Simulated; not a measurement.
# Y2Zn2, r2SCAN: a self-consistent calculation at fixed positions

Program: an electronic-structure code (development build), plane waves with its own PAW datasets. The cell is strained, with displaced atoms. It was generated, and needn't be a real material.

## Input

Lengths are in Å, energies in eV and positions fractional. Keys for the starting density, mixing and convergence are left out.

```yaml
crystal:
  lattice:
    - [3.589829, 0.007899, -3.584338]
    - [0.008041, 3.577111, 0.000143]
    - [3.581128, 0.008184, 3.575637]
  atoms:
    - { symbol: "Y", position: [0.04761, 0.097258, 0.031928] }
    - { symbol: "Y", position: [0.566915, 0.994813, 0.501342] }
    - { symbol: Zn, position: [0.044225, 0.552539, 0.505527] }
    - { symbol: Zn, position: [0.513462, 0.409536, 0.98353] }
kpoints:
  mp_grid: { grid: [4, 5, 4], shift: [0.5, 0.0, 0.0] }
magnetization:
  spin_polarized: false
scf:
  occupations: { method: fermi_dirac }
  lower_state_search: "off"
hamiltonian:
  pseudopotentials: { kind: paw }
  xc: r2scan
basis:
  ecutwfc: 500
```

## Result

- Free energy: -14371.8493 eV per cell, -3592.9623 eV per atom (its zero depends on the PAW datasets)
- Energy extrapolated to zero smearing: -14371.7904 eV per cell
- Valence electrons: 46
- k-points at the start of the run: 40
- Spin: not polarised

Electrons near each atom are the smooth valence density's integral over a sphere (radii in Å: Y 1.40, Zn 1.40). The spheres may overlap, only waves up to 11 Å⁻¹ are summed, and the values aren't ionic charges.

| Atom | Electrons |
|---|---|
| Y 1 | 8.89 |
| Y 2 | 8.82 |
| Zn 3 | 11.27 |
| Zn 4 | 11.33 |

Long-wave Fourier components of the smooth valence density, as its integral over the cell times exp(-iG·r), in electrons:

| h k l | d, Å | Re | Im |
|---|---|---|---|
| 1 0 0 | 5.073 | -0.01 | -1.08 |
| 0 0 1 | 5.061 | -0.21 | -0.10 |
| 1 0 1 | 3.585 | -6.97 | -2.96 |
| 1 0 -1 | 3.580 | -6.19 | 0.84 |
| 0 1 0 | 3.577 | -5.28 | -5.41 |
| 1 1 0 | 2.928 | -1.07 | 6.60 |
| 0 1 1 | 2.925 | -0.26 | -11.9 |
| 1 -1 0 | 2.919 | -1.44 | -1.81 |
| 0 1 -1 | 2.917 | 0.12 | -8.42 |
| 1 1 1 | 2.538 | 18.1 | -5.67 |
| 2 0 0 | 2.536 | 20.2 | -10.7 |
| 1 -1 -1 | 2.530 | 20.5 | -4.30 |
| 1 1 -1 | 2.530 | 20.4 | -5.54 |
| 0 0 2 | 2.530 | 23.0 | -0.66 |

This state isn't known to be the ground state.
